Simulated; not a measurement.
# CrCaF6, PBE: a self-consistent calculation at fixed positions

Program: an electronic-structure code (development build), plane waves with its own PAW datasets. The cell is strained, with displaced atoms. It was generated, and needn't be a real material.

## Input

Lengths are in Å, energies in eV and positions fractional. Keys for the starting density, mixing and convergence are left out.

```yaml
crystal:
  lattice:
    - [2.482255, 4.562678, -0.091359]
    - [-2.663171, 4.66713, -0.046523]
    - [0.020665, -3.146984, 4.782412]
  atoms:
    - { symbol: Cr, position: [0.000172, 0.028389, 0.054244] }
    - { symbol: Ca, position: [0.462663, 0.555966, 0.51545] }
    - { symbol: F, position: [0.201654, 0.6427, 0.771939] }
    - { symbol: F, position: [0.976721, 0.20544, 0.811676] }
    - { symbol: F, position: [0.602367, 0.925508, 0.735106] }
    - { symbol: F, position: [0.802868, 0.385757, 0.257305] }
    - { symbol: F, position: [0.06878, 0.792422, 0.261236] }
    - { symbol: F, position: [0.423571, 0.069886, 0.253042] }
kpoints:
  mp_grid: { grid: [4, 4, 4], shift: [0.0, 0.0, 0.5] }
magnetization:
  spin_polarized: true
  magnetic_field: -8.57
scf:
  occupations: { method: fermi_dirac }
hamiltonian:
  pseudopotentials: { kind: paw }
  xc: pbe
basis:
  ecutwfc: 420
```

## Result

- Free energy: -10050.8051 eV per cell, -1256.3506 eV per atom (its zero depends on the PAW datasets)
- Energy extrapolated to zero smearing: -10050.7303 eV per cell
- Valence electrons: 66
- k-points at the start of the run: 32
- Spin: collinear
- Total spin moment of the cell: about -2.0 μB

Electrons near each atom are the smooth valence density's integral over a sphere (radii in Å: Cr 1.40, Ca 1.40, F 0.96). The spheres may overlap, only waves up to 11 Å⁻¹ are summed, and the values aren't ionic charges. The spin moments are the program's own, from other spheres that don't overlap.

| Atom | Electrons | Spin moment, μB |
|---|---|---|
| Cr 1 | 14.02 | -1.61 |
| Ca 2 | 8.76 | 0.00 |
| F 3 | 6.67 | 0.03 |
| F 4 | 6.64 | 0.03 |
| F 5 | 6.68 | 0.01 |
| F 6 | 6.71 | -0.01 |
| F 7 | 6.72 | -0.01 |
| F 8 | 6.65 | 0.01 |

Long-wave Fourier components of the smooth valence density, as its integral over the cell times exp(-iG·r), in electrons:

| h k l | d, Å | Re | Im |
|---|---|---|---|
| 0 0 1 | 4.734 | 5.05 | -3.41 |
| 1 1 -1 | 4.425 | 7.63 | 0.61 |
| 0 1 0 | 4.351 | 10.1 | 1.54 |
| 1 0 0 | 4.181 | 9.06 | -2.62 |
| 0 1 -1 | 3.841 | 19.0 | -2.67 |
| 1 1 0 | 3.815 | 16.7 | -3.21 |
| 1 0 -1 | 3.801 | 16.9 | 4.31 |
| 1 1 -2 | 2.855 | 11.5 | 0.20 |
| 0 1 1 | 2.805 | 9.59 | -7.85 |
| 1 0 1 | 2.728 | 16.8 | -2.55 |
| 1 2 -1 | 2.686 | -1.42 | -2.28 |
| 2 1 -1 | 2.593 | -0.06 | 3.89 |
| 1 -1 0 | 2.571 | -2.11 | 4.06 |
| 1 0 -2 | 2.422 | -2.03 | -1.14 |

This state isn't known to be the ground state.
